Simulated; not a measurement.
# I4O16Rb4, r2SCAN: a self-consistent calculation at fixed positions

Program: an electronic-structure code (development build), plane waves with its own PAW datasets. The cell is disordered. It was generated, and needn't be a real material.

## Input

Lengths are in Å, energies in eV and positions fractional. Keys for the starting density, mixing and convergence are left out.

```yaml
crystal:
  lattice:
    - [8.507103, 0.307101, 0.791756]
    - [0.332866, 8.459894, 0.303519]
    - [0.88692, -0.457212, 6.85874]
  atoms:
    - { symbol: I, position: [0.268077, 0.63672, 0.002369] }
    - { symbol: I, position: [0.1645, 0.406826, 0.336173] }
    - { symbol: I, position: [0.384071, 0.470119, 0.605594] }
    - { symbol: I, position: [0.720095, 0.31721, 0.498551] }
    - { symbol: O, position: [0.35463, 0.837071, 0.218382] }
    - { symbol: O, position: [0.978763, 0.72642, 0.169328] }
    - { symbol: O, position: [0.61188, 0.27416, 0.879247] }
    - { symbol: O, position: [0.055206, 0.429776, 0.033822] }
    - { symbol: O, position: [0.845869, 0.293118, 0.798818] }
    - { symbol: O, position: [0.354358, 0.176524, 0.416229] }
    - { symbol: O, position: [0.364537, 0.873127, 0.502971] }
    - { symbol: O, position: [0.701619, 0.755437, 0.47755] }
    - { symbol: O, position: [0.716898, 0.0682, 0.728143] }
    - { symbol: O, position: [0.074411, 0.316191, 0.676716] }
    - { symbol: O, position: [0.542674, 0.357093, 0.21434] }
    - { symbol: O, position: [0.532335, 0.664547, 0.140537] }
    - { symbol: O, position: [0.55283, 0.938887, 0.604232] }
    - { symbol: O, position: [0.75974, 0.427973, 0.099385] }
    - { symbol: O, position: [0.74811, 0.651219, 0.209249] }
    - { symbol: O, position: [0.028873, 0.90961, 0.997181] }
    - { symbol: Rb, position: [0.900172, 0.644006, 0.770493] }
    - { symbol: Rb, position: [0.042671, 0.018504, 0.439406] }
    - { symbol: Rb, position: [0.292524, 0.136061, 0.899757] }
    - { symbol: Rb, position: [0.662907, 0.004752, 0.167624] }
kpoints:
  mp_grid: { grid: [2, 2, 3], shift: [0.5, 0.0, 0.5] }
magnetization:
  spin_polarized: false
scf:
  occupations: { method: gaussian, width: 0.0547 }
  lower_state_search: "off"
hamiltonian:
  pseudopotentials: { kind: paw }
  xc: r2scan
basis:
  ecutwfc: 500
```

## Result

- Free energy: -52259.3909 eV per cell, -2177.4746 eV per atom (its zero depends on the PAW datasets)
- Energy extrapolated to zero smearing: -52259.3740 eV per cell
- Valence electrons: 200
- k-points at the start of the run: 6
- Spin: not polarised

Electrons near each atom are the smooth valence density's integral over a sphere (radii in Å: I 1.40, O 0.95, Rb 1.40). The spheres may overlap, only waves up to 11 Å⁻¹ are summed, and the values aren't ionic charges.

| Atom | Electrons |
|---|---|
| I 1 | 14.75 |
| I 2 | 14.80 |
| I 3 | 14.90 |
| I 4 | 14.76 |
| O 5 | 5.24 |
| O 6 | 5.23 |
| O 7 | 5.22 |
| O 8 | 5.30 |
| O 9 | 5.20 |
| O 10 | 5.27 |
| O 11 | 5.18 |
| O 12 | 5.19 |
| O 13 | 5.22 |
| O 14 | 5.31 |
| O 15 | 5.21 |
| O 16 | 5.18 |
| O 17 | 5.16 |
| O 18 | 5.15 |
| O 19 | 5.15 |
| O 20 | 5.28 |
| Rb 21 | 7.45 |
| Rb 22 | 7.45 |
| Rb 23 | 7.45 |
| Rb 24 | 7.45 |

Long-wave Fourier components of the smooth valence density, as the integral over the cell of the density times exp(-iG·r), in electrons:

| h k l | d, Å | Re | Im |
|---|---|---|---|
| 0 1 0 | 8.438 | -29.4 | -13.1 |
| 1 0 0 | 8.316 | -9.89 | -4.79 |
| 0 0 1 | 6.760 | -7.93 | -11.8 |
| 1 1 0 | 6.195 | 4.24 | 11.5 |
| 1 0 1 | 5.919 | 7.64 | -4.15 |
| 1 -1 0 | 5.684 | -12.5 | 9.50 |
| 0 1 -1 | 5.391 | -20.4 | 17.3 |
| 0 1 1 | 5.167 | 11.2 | 27.0 |
| 1 1 1 | 4.899 | 1.62 | 14.1 |
| 1 -1 1 | 4.794 | -14.6 | -13.7 |
| 1 0 -1 | 4.759 | 19.1 | -6.11 |
| 1 1 -1 | 4.295 | 11.5 | -1.53 |
| 0 2 0 | 4.219 | -2.07 | 20.4 |
| 2 0 0 | 4.158 | -22.3 | -5.35 |

This state isn't known to be the ground state.
